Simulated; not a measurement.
# W2Hg2O8, PBEsol with spin-orbit coupling: a self-consistent calculation at fixed positions

Program: an electronic-structure code (development build), plane waves with its own PAW datasets. The cell matches entry 2012578 of the Crystallography Open Database, at 1.043 times its volume per atom.

## Input

Lengths are in Å, energies in eV and positions fractional. Keys for the starting density, mixing and convergence are left out.

```yaml
crystal:
  lattice:
    - [0.0, 6.092936, 0.0]
    - [5.770042, -3.046468, 0.0]
    - [2.05591, 0.0, -4.796339]
  atoms:
    - { symbol: W, position: [0.1868, 0.0, 0.75] }
    - { symbol: W, position: [0.8132, 0.0, 0.25] }
    - { symbol: Hg, position: [0.5, 0.5, 0.0] }
    - { symbol: Hg, position: [0.0, 0.5, 0.5] }
    - { symbol: O, position: [0.1884, 0.1932, 0.9709] }
    - { symbol: O, position: [0.9952, 0.8068, 0.5291] }
    - { symbol: O, position: [0.8116, 0.8068, 0.0291] }
    - { symbol: O, position: [0.0048, 0.1932, 0.4709] }
    - { symbol: O, position: [0.4811, 0.2302, 0.5277] }
    - { symbol: O, position: [0.2509, 0.7698, 0.9723] }
    - { symbol: O, position: [0.5189, 0.7698, 0.4723] }
    - { symbol: O, position: [0.7491, 0.2302, 0.0277] }
kpoints:
  mp_grid: { grid: [4, 4, 4], shift: [0.0, 0.0, 0.5] }
magnetization:
  noncollinear: true
  spin_orbit: true
scf:
  occupations: { method: fermi_dirac, width: 0.094 }
hamiltonian:
  pseudopotentials: { kind: paw_fr }
  xc: pbesol
basis:
  ecutwfc: 420
```

## Result

- Free energy: -52462.2998 eV per cell, -4371.8583 eV per atom (its zero depends on the PAW datasets)
- Energy extrapolated to zero smearing: -52462.2998 eV per cell
- Valence electrons: 116
- k-points at the start of the run: 20
- Spin: spinor wavefunctions, with every site's spin moment under 0.01 μB

Electrons near each atom are the smooth valence density's integral over a sphere (radii in Å: W 1.40, Hg 1.40, O 0.95). The spheres may overlap, only waves up to 11 Å⁻¹ are summed, and the values aren't ionic charges.

| Atom | Electrons |
|---|---|
| W 1 | 13.56 |
| W 2 | 13.56 |
| Hg 3 | 18.52 |
| Hg 4 | 18.52 |
| O 5 | 5.71 |
| O 6 | 5.71 |
| O 7 | 5.71 |
| O 8 | 5.71 |
| O 9 | 5.70 |
| O 10 | 5.70 |
| O 11 | 5.70 |
| O 12 | 5.70 |

Long-wave Fourier components of the smooth valence density, as its integral over the cell times exp(-iG·r), in electrons:

| h k l | d, Å | Re | Im |
|---|---|---|---|
| 0 1 0 | 5.303 | -1.57 | 0.00 |
| 1 0 0 | 5.283 | 12.4 | 0.00 |
| 1 -1 0 | 5.283 | 12.4 | 0.00 |
| 1 0 1 | 3.959 | -5.65 | 0.00 |
| 1 -1 -1 | 3.959 | 5.65 | 0.00 |
| 1 0 -1 | 3.248 | -40.5 | 0.00 |
| 1 -1 1 | 3.248 | 40.5 | 0.00 |
| 1 1 1 | 3.102 | 39.0 | 0.00 |
| 1 -2 -1 | 3.102 | -39.0 | 0.00 |
| 1 1 0 | 3.058 | 8.59 | 0.00 |
| 1 -2 0 | 3.058 | 8.59 | 0.00 |
| 2 -1 0 | 3.046 | -30.2 | 0.00 |
| 0 2 0 | 2.652 | 6.69 | 0.00 |
| 2 0 0 | 2.642 | 15.6 | 0.00 |

This state isn't known to be the ground state.
